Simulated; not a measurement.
# Li4RuCoSn2S8, r2SCAN: a self-consistent calculation at fixed positions

Program: an electronic-structure code (development build), plane waves with its own PAW datasets. The cell is a crystal's, with a point defect. It was generated, and needn't be a real material.

## Input

Lengths are in Å, energies in eV and positions fractional. Keys for the starting density, mixing and convergence are left out.

```yaml
crystal:
  lattice:
    - [6.38252, -0.138884, 0.05972]
    - [-0.147099, 6.920068, 0.211032]
    - [0.076428, 0.24938, 8.144431]
  atoms:
    - { symbol: Li, position: [0.303369, 0.170315, 0.441438] }
    - { symbol: Li, position: [0.808258, 0.818585, 0.956476] }
    - { symbol: Li, position: [0.299119, 0.65208, 0.212817] }
    - { symbol: Li, position: [0.802089, 0.339304, 0.713495] }
    - { symbol: Ru, position: [0.792562, 0.333277, 0.217638] }
    - { symbol: Co, position: [0.290957, 0.657256, 0.717796] }
    - { symbol: Sn, position: [0.30387, 0.166361, 0.947988] }
    - { symbol: Sn, position: [0.796416, 0.843072, 0.440144] }
    - { symbol: S, position: [0.418965, 0.334349, 0.208406] }
    - { symbol: S, position: [0.923487, 0.665852, 0.689599] }
    - { symbol: S, position: [0.927962, 0.192317, 0.958732] }
    - { symbol: S, position: [0.423422, 0.805955, 0.449672] }
    - { symbol: S, position: [0.41149, 0.83698, 0.945136] }
    - { symbol: S, position: [0.922388, 0.156304, 0.449577] }
    - { symbol: S, position: [0.424233, 0.330077, 0.707385] }
    - { symbol: S, position: [0.949592, 0.666221, 0.201349] }
kpoints:
  mp_grid: { grid: [3, 3, 3], shift: [0.5, 0.5, 0.0] }
magnetization:
  spin_polarized: false
scf:
  occupations: { method: fermi_dirac }
  lower_state_search: "off"
hamiltonian:
  pseudopotentials: { kind: paw }
  xc: r2scan
total_charge: 1
basis:
  ecutwfc: 500
```

## Result

- Free energy: -31180.5136 eV per cell, -1948.7821 eV per atom (its zero depends on the PAW datasets)
- Energy extrapolated to zero smearing: -31180.2731 eV per cell
- Valence electrons: 120
- k-points at the start of the run: 14
- Spin: not polarised

Electrons near each atom are the smooth valence density's integral over a sphere (radii in Å: Li 1.40, Ru 1.40, Co 1.39, Sn 1.40, S 1.32). The spheres may overlap, only waves up to 11 Å⁻¹ are summed, and the values aren't ionic charges.

| Atom | Electrons |
|---|---|
| Li 1 | 2.79 |
| Li 2 | 2.62 |
| Li 3 | 2.99 |
| Li 4 | 2.84 |
| Ru 5 | 14.82 |
| Co 6 | 16.16 |
| Sn 7 | 12.31 |
| Sn 8 | 12.32 |
| S 9 | 5.33 |
| S 10 | 5.30 |
| S 11 | 5.31 |
| S 12 | 5.31 |
| S 13 | 5.30 |
| S 14 | 5.42 |
| S 15 | 5.38 |
| S 16 | 5.28 |

Long-wave Fourier components of the smooth valence density, as its integral over the cell times exp(-iG·r), in electrons:

| h k l | d, Å | Re | Im |
|---|---|---|---|
| 0 0 1 | 8.132 | -0.34 | 0.34 |
| 0 1 0 | 6.905 | -4.69 | 0.65 |
| 1 0 0 | 6.377 | -0.16 | -2.84 |
| 0 1 1 | 5.431 | -14.7 | -21.2 |
| 0 1 -1 | 5.110 | 14.2 | -16.7 |
| 1 0 1 | 5.069 | 24.0 | -20.0 |
| 1 0 -1 | 4.968 | -30.9 | -3.53 |
| 1 -1 0 | 4.791 | -5.64 | 2.72 |
| 1 1 0 | 4.586 | 6.11 | 2.23 |
| 1 -1 -1 | 4.178 | 3.90 | -10.8 |
| 1 1 1 | 4.093 | -11.1 | -7.03 |
| 1 -1 1 | 4.080 | -11.2 | -11.0 |
| 0 0 2 | 4.066 | -9.32 | 3.34 |
| 1 1 -1 | 3.902 | 2.66 | -12.8 |

This state isn't known to be the ground state.
